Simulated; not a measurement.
# Ni2F4, PBE +U: a self-consistent calculation at fixed positions

Program: an electronic-structure code (development build), plane waves with its own PAW datasets. The cell matches entry 2100985 of the Crystallography Open Database, at 1.002 times its volume per atom.

## Input

Lengths are in Å, energies in eV and positions fractional. Keys for the starting density, mixing and convergence are left out.

```yaml
crystal:
  lattice:
    - [4.65351891, 0.0, 0.0]
    - [0.0, 4.65351891, 0.0]
    - [0.0, 0.0, 3.08613263]
  atoms:
    - { symbol: Ni, position: [0.0, 0.0, 0.0], spin: 2.0 }
    - { symbol: Ni, position: [0.5, 0.5, 0.5], spin: -2.0 }
    - { symbol: F, position: [0.30356, 0.30356, 0.0] }
    - { symbol: F, position: [0.19644, 0.80356, 0.5] }
    - { symbol: F, position: [0.69644, 0.69644, 0.0] }
    - { symbol: F, position: [0.80356, 0.19644, 0.5] }
kpoints:
  mp_grid: { grid: [4, 4, 6], shift: [0.0, 0.0, 0.0] }
magnetization:
  spin_polarized: true
scf:
  occupations: { method: fermi_dirac, width: 0.0101 }
  lower_state_search: "off"
hamiltonian:
  pseudopotentials: { kind: paw }
  xc: pbe
  hubbard: { projectors: atomic, sites: [{ species: Ni, l: d, u_eff: 5.01 }] }
basis:
  ecutwfc: 420
```

## Result

- Free energy: -14910.3925 eV per cell, -2485.0654 eV per atom (its zero depends on the PAW datasets)
- Energy extrapolated to zero smearing: -14910.3925 eV per cell
- Valence electrons: 64
- k-points at the start of the run: 28
- Spin: collinear
- Total spin moment of the cell: about 0.0 μB

Electrons near each atom are the smooth valence density's integral over a sphere (radii in Å: Ni 1.38, F 0.96). The spheres may overlap, only waves up to 11 Å⁻¹ are summed, and the values aren't ionic charges. The spin moments are the program's own, from other spheres that don't overlap.

| Atom | Electrons | Spin moment, μB |
|---|---|---|
| Ni 1 | 17.57 | 1.73 |
| Ni 2 | 17.57 | -1.73 |
| F 3 | 6.74 | -0.03 |
| F 4 | 6.74 | 0.03 |
| F 5 | 6.74 | -0.03 |
| F 6 | 6.74 | 0.03 |

Long-wave Fourier components of the smooth valence density, as its integral over the cell times exp(-iG·r), in electrons:

| h k l | d, Å | Re | Im |
|---|---|---|---|
| 1 1 0 | 3.291 | 30.3 | 0.00 |
| 1 -1 0 | 3.291 | 30.3 | 0.00 |
| 0 1 1 | 2.572 | 18.2 | 0.00 |
| 0 1 -1 | 2.572 | 18.2 | 0.00 |
| 1 0 1 | 2.572 | 18.2 | 0.00 |
| 1 0 -1 | 2.572 | 18.2 | 0.00 |
| 0 2 0 | 2.327 | 9.01 | 0.00 |
| 2 0 0 | 2.327 | 9.01 | 0.00 |
| 1 1 1 | 2.251 | -16.0 | 0.00 |
| 1 1 -1 | 2.251 | -16.0 | 0.00 |
| 1 -1 1 | 2.251 | 16.0 | 0.00 |
| 1 -1 -1 | 2.251 | 16.0 | 0.00 |
| 1 2 0 | 2.081 | 9.80 | 0.00 |
| 1 -2 0 | 2.081 | -9.80 | 0.00 |

This state isn't known to be the ground state.
